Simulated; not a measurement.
# Pb2Rb2Mn2, PBE: a self-consistent calculation at fixed positions

Program: an electronic-structure code (development build), plane waves with its own PAW datasets. The cell is a known structure type with other elements put in, then strained and with its atoms displaced. It was generated, and needn't be a real material.

## Input

Lengths are in Å, energies in eV and positions fractional. Keys for the starting density, mixing and convergence are left out.

```yaml
crystal:
  lattice:
    - [4.718921, -0.018478, -0.043348]
    - [-0.018478, 4.717814, 0.041574]
    - [-0.077525, 0.074352, 8.562657]
  atoms:
    - { symbol: Pb, position: [0.996581, 0.502433, 0.176605] }
    - { symbol: Pb, position: [0.495541, 0.00403, 0.821857] }
    - { symbol: Rb, position: [0.996908, 0.502555, 0.649231] }
    - { symbol: Rb, position: [0.505388, 0.997548, 0.353351] }
    - { symbol: Mn, position: [0.996583, 0.997203, 0.999833] }
    - { symbol: Mn, position: [0.508622, 0.497534, 0.997712] }
kpoints:
  mp_grid: { grid: [4, 4, 2], shift: [0.0, 0.0, 0.0] }
magnetization:
  spin_polarized: false
scf:
  occupations: { method: cold, width: 0.194 }
  lower_state_search: "off"
hamiltonian:
  pseudopotentials: { kind: paw }
  xc: pbe
basis:
  ecutwfc: 420
```

## Result

- Free energy: -38140.5681 eV per cell, -6356.7614 eV per atom (its zero depends on the PAW datasets)
- Energy extrapolated to zero smearing: -38140.5370 eV per cell
- Valence electrons: 76
- k-points at the start of the run: 20
- Spin: not polarised

Electrons near each atom are the smooth valence density's integral over a sphere (radii in Å: Pb 1.40, Rb 1.40, Mn 1.40). The spheres may overlap, only waves up to 11 Å⁻¹ are summed, and the values aren't ionic charges.

| Atom | Electrons |
|---|---|
| Pb 1 | 12.16 |
| Pb 2 | 12.16 |
| Rb 3 | 7.48 |
| Rb 4 | 7.48 |
| Mn 5 | 14.09 |
| Mn 6 | 14.09 |

Long-wave Fourier components of the smooth valence density, as its integral over the cell times exp(-iG·r), in electrons:

| h k l | d, Å | Re | Im |
|---|---|---|---|
| 0 0 1 | 8.561 | 30.5 | 0.35 |
| 1 0 0 | 4.718 | 0.02 | 1.23 |
| 0 1 0 | 4.717 | 0.00 | 0.11 |
| 0 0 2 | 4.280 | 8.74 | 0.31 |
| 1 0 -1 | 4.164 | -0.32 | 9.46 |
| 0 1 1 | 4.162 | 0.20 | 8.29 |
| 0 1 -1 | 4.101 | -0.51 | -8.45 |
| 1 0 1 | 4.101 | 0.66 | -7.94 |
| 1 -1 0 | 3.349 | -4.17 | -1.42 |
| 1 1 0 | 3.323 | -4.08 | 0.00 |
| 1 0 -2 | 3.199 | -0.23 | 22.2 |
| 0 1 2 | 3.198 | 0.29 | 20.9 |
| 1 -1 -1 | 3.146 | 19.3 | -1.15 |
| 0 1 -2 | 3.143 | -0.24 | -20.4 |

This state isn't known to be the ground state.
